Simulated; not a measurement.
# CrKSi2Se7, PBE: a self-consistent calculation at fixed positions

Program: an electronic-structure code (development build), plane waves with its own PAW datasets. The cell is a known structure type with other elements put in, then strained and with its atoms displaced. It was generated, and needn't be a real material.

## Input

Lengths are in Å, energies in eV and positions fractional. Keys for the starting density, mixing and convergence are left out.

```yaml
crystal:
  lattice:
    - [4.40661, 5.129385, -0.10868]
    - [4.448912, -5.166964, -0.027803]
    - [1.010581, 0.048824, -6.467626]
  atoms:
    - { symbol: Cr, position: [0.528333, 0.518755, 0.997638] }
    - { symbol: K, position: [0.093892, 0.890839, 0.498613] }
    - { symbol: Si, position: [0.097022, 0.363961, 0.947039] }
    - { symbol: Si, position: [0.648142, 0.976391, 0.075113] }
    - { symbol: Se, position: [0.810412, 0.463575, 0.782949] }
    - { symbol: Se, position: [0.531708, 0.141785, 0.236711] }
    - { symbol: Se, position: [0.519012, 0.869534, 0.782542] }
    - { symbol: Se, position: [0.143981, 0.490396, 0.182548] }
    - { symbol: Se, position: [0.310451, 0.347253, 0.74035] }
    - { symbol: Se, position: [0.622736, 0.691367, 0.249989] }
    - { symbol: Se, position: [0.005597, 0.032453, 0.007357] }
kpoints:
  mp_grid: { grid: [3, 3, 3], shift: [0.0, 0.0, 0.0] }
magnetization:
  spin_polarized: false
scf:
  occupations: { method: fermi_dirac }
  lower_state_search: "off"
hamiltonian:
  pseudopotentials: { kind: paw }
  xc: pbe
basis:
  ecutwfc: 420
```

## Result

- Free energy: -44469.4292 eV per cell, -4042.6754 eV per atom (its zero depends on the PAW datasets)
- Energy extrapolated to zero smearing: -44469.3132 eV per cell
- Valence electrons: 143
- k-points at the start of the run: 14
- Spin: not polarised

Electrons near each atom are the smooth valence density's integral over a sphere (radii in Å: Cr 1.40, K 1.40, Si 1.40, Se 1.40). The spheres may overlap, only waves up to 11 Å⁻¹ are summed, and the values aren't ionic charges.

| Atom | Electrons |
|---|---|
| Cr 1 | 13.40 |
| K 2 | 7.80 |
| Si 3 | 5.24 |
| Si 4 | 4.84 |
| Se 5 | 15.03 |
| Se 6 | 15.49 |
| Se 7 | 14.97 |
| Se 8 | 15.41 |
| Se 9 | 15.41 |
| Se 10 | 15.29 |
| Se 11 | 15.17 |

Long-wave Fourier components of the smooth valence density, as its integral over the cell times exp(-iG·r), in electrons:

| h k l | d, Å | Re | Im |
|---|---|---|---|
| 0 1 0 | 6.693 | -14.6 | -1.72 |
| 1 0 0 | 6.622 | -21.1 | 1.51 |
| 0 0 1 | 6.451 | 37.3 | -0.22 |
| 1 -1 0 | 5.147 | 17.4 | 10.9 |
| 1 0 1 | 4.980 | 0.21 | 7.79 |
| 0 1 1 | 4.950 | -1.88 | -11.6 |
| 0 1 -1 | 4.390 | -13.9 | -0.74 |
| 1 1 0 | 4.364 | -12.8 | -5.85 |
| 1 0 -1 | 4.329 | -3.98 | 2.64 |
| 1 -1 1 | 4.056 | 17.3 | 16.9 |
| 1 -1 -1 | 3.992 | 8.84 | 11.2 |
| 1 1 1 | 3.938 | 26.1 | -6.25 |
| 1 1 -1 | 3.360 | -9.10 | -5.53 |
| 0 2 0 | 3.347 | 28.7 | 10.0 |

This state isn't known to be the ground state.
